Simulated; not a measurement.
# K2H8Al2, a composed functional: a self-consistent calculation at fixed positions

Program: an electronic-structure code (development build), plane waves with its own PAW datasets. The cell is a slab in vacuum. It was generated, and needn't be a real material.

## Input

Lengths are in Å, energies in eV and positions fractional. Keys for the starting density, mixing and convergence are left out.

```yaml
crystal:
  lattice:
    - [5.468972, 0.0, 0.0]
    - [2.970644, 7.163208, 0.0]
    - [0.0, 0.0, 16.108739]
  atoms:
    - { symbol: K, position: [0.064953, 0.904288, 0.180283] }
    - { symbol: K, position: [0.789936, 0.474629, 0.255843] }
    - { symbol: H, position: [0.802116, 0.904951, 0.016435] }
    - { symbol: H, position: [0.086595, 0.543864, 0.158793] }
    - { symbol: H, position: [0.121363, 0.179818, 0.269917] }
    - { symbol: H, position: [0.262414, 0.703155, 0.317608] }
    - { symbol: H, position: [0.130513, 0.189908, 0.08703] }
    - { symbol: H, position: [0.704424, 0.818696, 0.288745] }
    - { symbol: H, position: [0.653646, 0.242548, 0.148975] }
    - { symbol: H, position: [0.568165, 0.677703, 0.135392] }
    - { symbol: Al, position: [0.639931, 0.781377, 0.006667] }
    - { symbol: Al, position: [0.339285, 0.348618, 0.095466] }
kpoints:
  mp_grid: { grid: [4, 3, 1], shift: [0.0, 0.5, 0.0] }
magnetization:
  spin_polarized: false
scf:
  occupations: { method: methfessel_paxton, width: 0.2367 }
  lower_state_search: "off"
hamiltonian:
  pseudopotentials: { kind: paw }
  xc:
    exchange: { pbe: { weight: 1.0, kappa: 0.888, mu: 0.2556 } }
    correlation: lda
basis:
  ecutwfc: 420
```

## Result

- Free energy: -4375.3806 eV per cell, -364.6151 eV per atom (its zero depends on the PAW datasets)
- Energy extrapolated to zero smearing: -4375.3716 eV per cell
- Valence electrons: 32
- k-points at the start of the run: 7
- Spin: not polarised

Electrons near each atom are the smooth valence density's integral over a sphere (radii in Å: K 1.40, H 0.66, Al 1.40). The spheres may overlap, only waves up to 11 Å⁻¹ are summed, and the values aren't ionic charges.

| Atom | Electrons |
|---|---|
| K 1 | 7.82 |
| K 2 | 7.85 |
| H 3 | 0.73 |
| H 4 | 0.63 |
| H 5 | 0.57 |
| H 6 | 0.52 |
| H 7 | 0.60 |
| H 8 | 0.51 |
| H 9 | 0.64 |
| H 10 | 0.59 |
| Al 11 | 1.82 |
| Al 12 | 1.71 |

Long-wave Fourier components of the smooth valence density, as its integral over the cell times exp(-iG·r), in electrons:

| h k l | d, Å | Re | Im |
|---|---|---|---|
| 0 0 1 | 16.109 | 11.2 | -24.3 |
| 0 0 2 | 8.054 | -12.1 | -10.3 |
| 0 1 0 | 7.163 | -1.57 | 4.40 |
| 0 1 1 | 6.545 | 5.02 | 4.56 |
| 0 1 -1 | 6.545 | 0.24 | -0.69 |
| 0 0 3 | 5.370 | -4.83 | 6.79 |
| 0 1 2 | 5.353 | 4.71 | -3.83 |
| 0 1 -2 | 5.353 | 3.37 | 2.67 |
| 1 1 0 | 5.164 | 3.46 | -5.41 |
| 1 0 0 | 5.052 | 7.09 | 4.00 |
| 1 1 1 | 4.917 | -4.96 | -3.23 |
| 1 1 -1 | 4.917 | 6.21 | 5.79 |
| 1 0 1 | 4.820 | 4.50 | -7.44 |
| 1 0 -1 | 4.820 | -1.56 | 7.11 |

This state isn't known to be the ground state.
